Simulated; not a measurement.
# AgNMn3, a composed functional: a self-consistent calculation at fixed positions

Program: an electronic-structure code (development build), plane waves with its own PAW datasets. The cell is strained, with displaced atoms. It was generated, and needn't be a real material.

## Input

Lengths are in Å, energies in eV and positions fractional. Keys for the starting density, mixing and convergence are left out.

```yaml
crystal:
  lattice:
    - [4.046652, -0.015733, 0.015942]
    - [-0.015733, 3.968511, 0.010099]
    - [0.015942, 0.010099, 4.035569]
  atoms:
    - { symbol: Ag, position: [0.018523, 0.982694, 0.00973] }
    - { symbol: "N", position: [0.470436, 0.504811, 0.480257] }
    - { symbol: Mn, position: [0.008072, 0.491382, 0.484758], spin: 4.5 }
    - { symbol: Mn, position: [0.483326, 0.012049, 0.485048], spin: -4.5 }
    - { symbol: Mn, position: [0.463532, 0.505036, 0.005595], spin: 4.5 }
kpoints:
  mp_grid: { grid: [3, 3, 3], shift: [0, 0, 0] }
magnetization:
  spin_polarized: true
scf:
  occupations: { method: fermi_dirac, width: 0.0641 }
hamiltonian:
  pseudopotentials: { kind: paw }
  xc:
    exchange: pbe
    correlation: pbe
    exx: [{ coeff: 0.362, omega: 0.485 }, { coeff: 0.068 }]
basis:
  ecutwfc: 420
```

## Result

The hybrid ran on the mesh above. Its free energy and density were then corrected to a 5×5×5 mesh, by adding the change that a PBE run showed between the two meshes.

- Free energy: -19673.6044 eV per cell, -3934.7209 eV per atom (its zero depends on the PAW datasets)
- Valence electrons: 69
- k-points at the start of the run: 14
- Spin: collinear
- Total spin moment of the cell: about 4.3 μB

Electrons near each atom are the smooth valence density's integral over a sphere (radii in Å: Ag 1.40, N 1.02, Mn 1.40). The spheres may overlap, only waves up to 11 Å⁻¹ are summed, and the values aren't ionic charges. The spin moments are the program's own, from other spheres that don't overlap.

| Atom | Electrons | Spin moment, μB |
|---|---|---|
| Ag 1 | 18.38 | 0.04 |
| N 2 | 5.20 | -0.05 |
| Mn 3 | 14.64 | 3.55 |
| Mn 4 | 14.66 | -3.56 |
| Mn 5 | 14.61 | 3.61 |

Long-wave Fourier components of the smooth valence density, as its integral over the cell times exp(-iG·r), in electrons:

| h k l | d, Å | Re | Im |
|---|---|---|---|
| 1 0 0 | 4.046 | -0.64 | -7.12 |
| 0 0 1 | 4.035 | -0.88 | -4.14 |
| 0 1 0 | 3.968 | -1.03 | 0.57 |
| 1 0 1 | 2.869 | 5.10 | -1.54 |
| 1 0 -1 | 2.846 | 5.86 | -1.52 |
| 1 -1 0 | 2.845 | 4.89 | -0.18 |
| 0 1 1 | 2.837 | 5.27 | 2.88 |
| 0 1 -1 | 2.822 | 5.27 | 2.77 |
| 1 1 0 | 2.822 | 5.12 | 2.05 |
| 1 -1 1 | 2.327 | 32.4 | 0.44 |
| 1 -1 -1 | 2.323 | 32.5 | -0.35 |
| 1 1 1 | 2.323 | 33.0 | 1.85 |
| 1 1 -1 | 2.303 | 32.6 | 1.07 |
| 2 0 0 | 2.023 | 32.2 | 3.02 |

This state isn't known to be the ground state.
